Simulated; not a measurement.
# Cl6Ce2, PBE: a self-consistent calculation at fixed positions

Program: an electronic-structure code (development build), plane waves with its own PAW datasets. The cell is a known structure type with other elements put in, at an estimated volume. It was generated, and needn't be a real material.

## Input

Lengths are in Å, energies in eV and positions fractional. Keys for the starting density, mixing and convergence are left out.

```yaml
crystal:
  lattice:
    - [7.505939, 0.0, 0.0]
    - [-3.75297, 6.500335, 0.0]
    - [0.0, 0.0, 4.284751]
  atoms:
    - { symbol: Cl, position: [0.3877, 0.3019, 0.25] }
    - { symbol: Cl, position: [0.0858, 0.3877, 0.75] }
    - { symbol: Cl, position: [0.6981, 0.0858, 0.25] }
    - { symbol: Cl, position: [0.6123, 0.6981, 0.75] }
    - { symbol: Cl, position: [0.9142, 0.6123, 0.25] }
    - { symbol: Cl, position: [0.3019, 0.9142, 0.75] }
    - { symbol: Ce, position: [0.3333, 0.6667, 0.25], spin: 1.0 }
    - { symbol: Ce, position: [0.6666, 0.3333, 0.75], spin: 1.0 }
kpoints:
  mp_grid: { grid: [3, 3, 4], shift: [0.0, 0.0, 0.5] }
magnetization:
  spin_polarized: true
scf:
  occupations: { method: fermi_dirac }
hamiltonian:
  pseudopotentials: { kind: paw }
  xc: pbe
basis:
  ecutwfc: 420
```

## Result

- Free energy: -19646.3893 eV per cell, -2455.7987 eV per atom (its zero depends on the PAW datasets)
- Energy extrapolated to zero smearing: -19646.1970 eV per cell
- Valence electrons: 66
- k-points at the start of the run: 10
- Spin: collinear
- Total spin moment of the cell: about 2.0 μB

Electrons near each atom are the smooth valence density's integral over a sphere (radii in Å: Cl 1.28, Ce 1.40). The spheres may overlap, only waves up to 11 Å⁻¹ are summed, and the values aren't ionic charges. The spin moments are the program's own, from other spheres that don't overlap.

| Atom | Electrons | Spin moment, μB |
|---|---|---|
| Cl 1 | 6.24 | -0.01 |
| Cl 2 | 6.24 | -0.01 |
| Cl 3 | 6.24 | -0.01 |
| Cl 4 | 6.24 | -0.01 |
| Cl 5 | 6.24 | -0.01 |
| Cl 6 | 6.24 | -0.01 |
| Ce 7 | 9.19 | 0.98 |
| Ce 8 | 9.19 | 0.98 |

Long-wave Fourier components of the smooth valence density, as its integral over the cell times exp(-iG·r), in electrons:

| h k l | d, Å | Re | Im |
|---|---|---|---|
| 0 1 0 | 6.500 | -12.0 | 0.00 |
| 1 -1 0 | 6.500 | -12.0 | 0.00 |
| 1 0 0 | 6.500 | -12.0 | 0.00 |
| 1 -2 0 | 3.753 | 2.09 | 0.00 |
| 1 1 0 | 3.753 | 2.09 | 0.00 |
| 2 -1 0 | 3.753 | 2.09 | 0.01 |
| 0 1 1 | 3.578 | 3.01 | 0.00 |
| 0 1 -1 | 3.578 | -3.01 | 0.00 |
| 1 -1 1 | 3.578 | 3.01 | 0.00 |
| 1 -1 -1 | 3.578 | -3.01 | 0.00 |
| 1 0 1 | 3.578 | -3.01 | 0.00 |
| 1 0 -1 | 3.578 | 3.01 | 0.00 |
| 0 2 0 | 3.250 | -6.28 | 0.00 |
| 2 -2 0 | 3.250 | -6.28 | 0.00 |

This state isn't known to be the ground state. An open f shell has many self-consistent states, and a run often ends in a higher one.
